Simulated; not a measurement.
# CrCaF6, PBE: a self-consistent calculation at fixed positions

Program: an electronic-structure code (development build), plane waves with its own PAW datasets. The cell is strained, with displaced atoms. It was generated, and needn't be a real material.

## Input

Lengths are in Å, energies in eV and positions fractional. Keys for the starting density, mixing and convergence are left out.

```yaml
crystal:
  lattice:
    - [2.718322, 4.669112, 0.050311]
    - [-2.830082, 4.733636, 0.08259]
    - [0.008715, -3.06641, 4.882412]
  atoms:
    - { symbol: Cr, position: [0.999023, 0.990461, 0.983461] }
    - { symbol: Ca, position: [0.490428, 0.480322, 0.478583] }
    - { symbol: F, position: [0.229482, 0.620888, 0.784851] }
    - { symbol: F, position: [0.905275, 0.240154, 0.77188] }
    - { symbol: F, position: [0.615051, 0.913089, 0.746514] }
    - { symbol: F, position: [0.791364, 0.379729, 0.232044] }
    - { symbol: F, position: [0.054328, 0.80315, 0.220928] }
    - { symbol: F, position: [0.368231, 0.066877, 0.215618] }
kpoints:
  mp_grid: { grid: [4, 4, 4], shift: [0.5, 0.5, 0.0] }
magnetization:
  spin_polarized: false
scf:
  occupations: { method: fermi_dirac }
  lower_state_search: "off"
hamiltonian:
  pseudopotentials: { kind: paw }
  xc: pbe
basis:
  ecutwfc: 420
```

## Result

- Free energy: -10050.4771 eV per cell, -1256.3096 eV per atom (its zero depends on the PAW datasets)
- Energy extrapolated to zero smearing: -10050.2893 eV per cell
- Valence electrons: 66
- k-points at the start of the run: 32
- Spin: not polarised

Electrons near each atom are the smooth valence density's integral over a sphere (radii in Å: Cr 1.40, Ca 1.40, F 0.96). The spheres may overlap, only waves up to 11 Å⁻¹ are summed, and the values aren't ionic charges.

| Atom | Electrons |
|---|---|
| Cr 1 | 13.61 |
| Ca 2 | 8.35 |
| F 3 | 6.65 |
| F 4 | 6.65 |
| F 5 | 6.63 |
| F 6 | 6.64 |
| F 7 | 6.65 |
| F 8 | 6.65 |

Long-wave Fourier components of the smooth valence density, as its integral over the cell times exp(-iG·r), in electrons:

| h k l | d, Å | Re | Im |
|---|---|---|---|
| 0 0 1 | 4.925 | 9.36 | 0.25 |
| 0 1 0 | 4.620 | 8.39 | 0.13 |
| 1 0 0 | 4.510 | 8.48 | 0.50 |
| 1 1 -1 | 4.443 | 9.43 | -0.65 |
| 1 1 0 | 4.016 | 19.5 | -0.01 |
| 0 1 -1 | 3.997 | 19.4 | 1.25 |
| 1 0 -1 | 3.975 | 20.5 | -1.13 |
| 0 1 1 | 2.968 | 12.3 | 1.44 |
| 1 0 1 | 2.917 | 13.6 | -1.12 |
| 1 1 -2 | 2.866 | 13.3 | -2.60 |
| 1 -1 0 | 2.773 | -0.50 | -0.97 |
| 1 2 -1 | 2.755 | -2.14 | 2.49 |
| 2 1 -1 | 2.701 | 0.30 | -0.20 |
| 1 1 1 | 2.533 | 1.03 | -0.02 |

This state isn't known to be the ground state.
